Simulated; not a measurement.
# Cs2YCl5Na, PBE: a self-consistent calculation at fixed positions

Program: an electronic-structure code (development build), plane waves with its own PAW datasets. The cell is a crystal's, with a point defect. It was generated, and needn't be a real material.

## Input

Lengths are in Å, energies in eV and positions fractional. Keys for the starting density, mixing and convergence are left out.

```yaml
crystal:
  lattice:
    - [0.106546, 5.309854, 5.243394]
    - [5.504481, -0.026652, 5.376592]
    - [5.484539, 5.42311, -0.00671]
  atoms:
    - { symbol: Cs, position: [0.252149, 0.253763, 0.249425] }
    - { symbol: Cs, position: [0.742575, 0.754258, 0.749873] }
    - { symbol: "Y", position: [0.000831, 0.000771, 0.002837] }
    - { symbol: Cl, position: [0.754198, 0.260743, 0.232855] }
    - { symbol: Cl, position: [0.253817, 0.746825, 0.239266] }
    - { symbol: Cl, position: [0.752547, 0.240045, 0.766297] }
    - { symbol: Cl, position: [0.247038, 0.239493, 0.7568] }
    - { symbol: Cl, position: [0.743905, 0.753682, 0.255765] }
    - { symbol: Na, position: [0.48929, 0.504066, 0.501558] }
kpoints:
  mp_grid: { grid: [3, 3, 3], shift: [0.0, 0.5, 0.0] }
magnetization:
  spin_polarized: false
scf:
  occupations: { method: fermi_dirac }
  lower_state_search: "off"
hamiltonian:
  pseudopotentials: { kind: paw }
  xc: pbe
total_charge: 1
basis:
  ecutwfc: 420
```

## Result

- Free energy: -22096.7413 eV per cell, -2455.1935 eV per atom (its zero depends on the PAW datasets)
- Energy extrapolated to zero smearing: -22096.7413 eV per cell
- Valence electrons: 72
- k-points at the start of the run: 14
- Spin: not polarised

Electrons near each atom are the smooth valence density's integral over a sphere (radii in Å: Cs 1.40, Y 1.40, Cl 1.28, Na 1.40). The spheres may overlap, only waves up to 11 Å⁻¹ are summed, and the values aren't ionic charges.

| Atom | Electrons |
|---|---|
| Cs 1 | 6.66 |
| Cs 2 | 6.66 |
| Y 3 | 8.75 |
| Cl 4 | 6.20 |
| Cl 5 | 6.22 |
| Cl 6 | 6.22 |
| Cl 7 | 6.23 |
| Cl 8 | 6.21 |
| Na 9 | 8.25 |

Long-wave Fourier components of the smooth valence density, as its integral over the cell times exp(-iG·r), in electrons:

| h k l | d, Å | Re | Im |
|---|---|---|---|
| 0 1 0 | 6.279 | 1.03 | -6.13 |
| 0 0 1 | 6.247 | 2.34 | -6.41 |
| 1 1 1 | 6.235 | 2.16 | -6.79 |
| 1 0 0 | 6.073 | 0.14 | 5.70 |
| 0 1 1 | 5.439 | 21.3 | -0.41 |
| 1 0 1 | 5.378 | 9.32 | 0.81 |
| 1 1 0 | 5.311 | 9.29 | -0.54 |
| 1 1 2 | 3.856 | 18.2 | -0.97 |
| 1 2 1 | 3.846 | 18.1 | -0.16 |
| 0 1 -1 | 3.830 | 8.44 | -2.23 |
| 1 -1 0 | 3.793 | 17.8 | 1.57 |
| 1 0 -1 | 3.756 | 17.7 | 0.79 |
| 2 1 1 | 3.730 | 8.26 | 0.31 |
| 1 2 2 | 3.298 | 0.14 | 3.79 |

This state isn't known to be the ground state.
